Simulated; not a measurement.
# DyLi, a composed functional: a self-consistent calculation at fixed positions

Program: an electronic-structure code (development build), plane waves with its own PAW datasets. The cell is a known structure type with other elements put in, at an estimated volume. It was generated, and needn't be a real material.

## Input

Lengths are in Å, energies in eV and positions fractional. Keys for the starting density, mixing and convergence are left out.

```yaml
crystal:
  lattice:
    - [3.47061634, 0.0, 0.0]
    - [-1.73530817, 3.00564232, 0.0]
    - [0.0, 0.0, 3.40218697]
  atoms:
    - { symbol: Dy, position: [0.0, 0.0, 0.0], spin: 5.0 }
    - { symbol: Li, position: [0.6667, 0.3333, 0.5], spin: 0.0 }
kpoints:
  mp_grid: { grid: [4, 4, 3], shift: [0, 0, 0] }
magnetization:
  spin_polarized: true
scf:
  occupations: { method: fermi_dirac }
hamiltonian:
  pseudopotentials: { kind: paw }
  xc:
    exchange: hjs_pbesol
    correlation: pbesol
    exx: { coeff: 0.156, omega: 0.158 }
basis:
  ecutwfc: 420
```

## Result

The hybrid ran on the mesh above. Its free energy and density were then corrected to a 6×6×5 mesh, by adding the change that a PBEsol run showed between the two meshes.

- Free energy: -10716.1232 eV per cell, -5358.0616 eV per atom (its zero depends on the PAW datasets)
- Valence electrons: 23
- Spin: collinear
- Total spin moment of the cell: about 5.2 μB

Electrons near each atom are the smooth valence density's integral over a sphere (radii in Å: Dy 1.40, Li 1.40). The spheres may overlap, only waves up to 11 Å⁻¹ are summed, and the values aren't ionic charges. The spin moments are the program's own, from other spheres that don't overlap.

| Atom | Electrons | Spin moment, μB |
|---|---|---|
| Dy 1 | 17.96 | 5.05 |
| Li 2 | 3.31 | 0.03 |

Long-wave Fourier components of the smooth valence density, as its integral over the cell times exp(-iG·r), in electrons:

| h k l | d, Å | Re | Im |
|---|---|---|---|
| 0 0 1 | 3.402 | 11.6 | 0.00 |
| 0 1 0 | 3.006 | 11.5 | -1.65 |
| 1 0 0 | 3.006 | 11.5 | 1.64 |
| 1 -1 0 | 3.006 | 11.5 | -1.65 |
| 0 1 1 | 2.252 | 10.5 | 1.23 |
| 0 1 -1 | 2.252 | 10.5 | 1.23 |
| 1 0 1 | 2.252 | 10.5 | -1.23 |
| 1 0 -1 | 2.252 | 10.5 | -1.23 |
| 1 -1 1 | 2.252 | 10.5 | 1.23 |
| 1 -1 -1 | 2.252 | 10.5 | 1.23 |
| 1 1 0 | 1.735 | 8.40 | -0.01 |
| 1 -2 0 | 1.735 | 8.43 | 0.00 |
| 2 -1 0 | 1.735 | 8.40 | -0.01 |
| 0 0 2 | 1.701 | 8.16 | 0.00 |

This state isn't known to be the ground state. An open f shell has many self-consistent states, and a run often ends in a higher one.
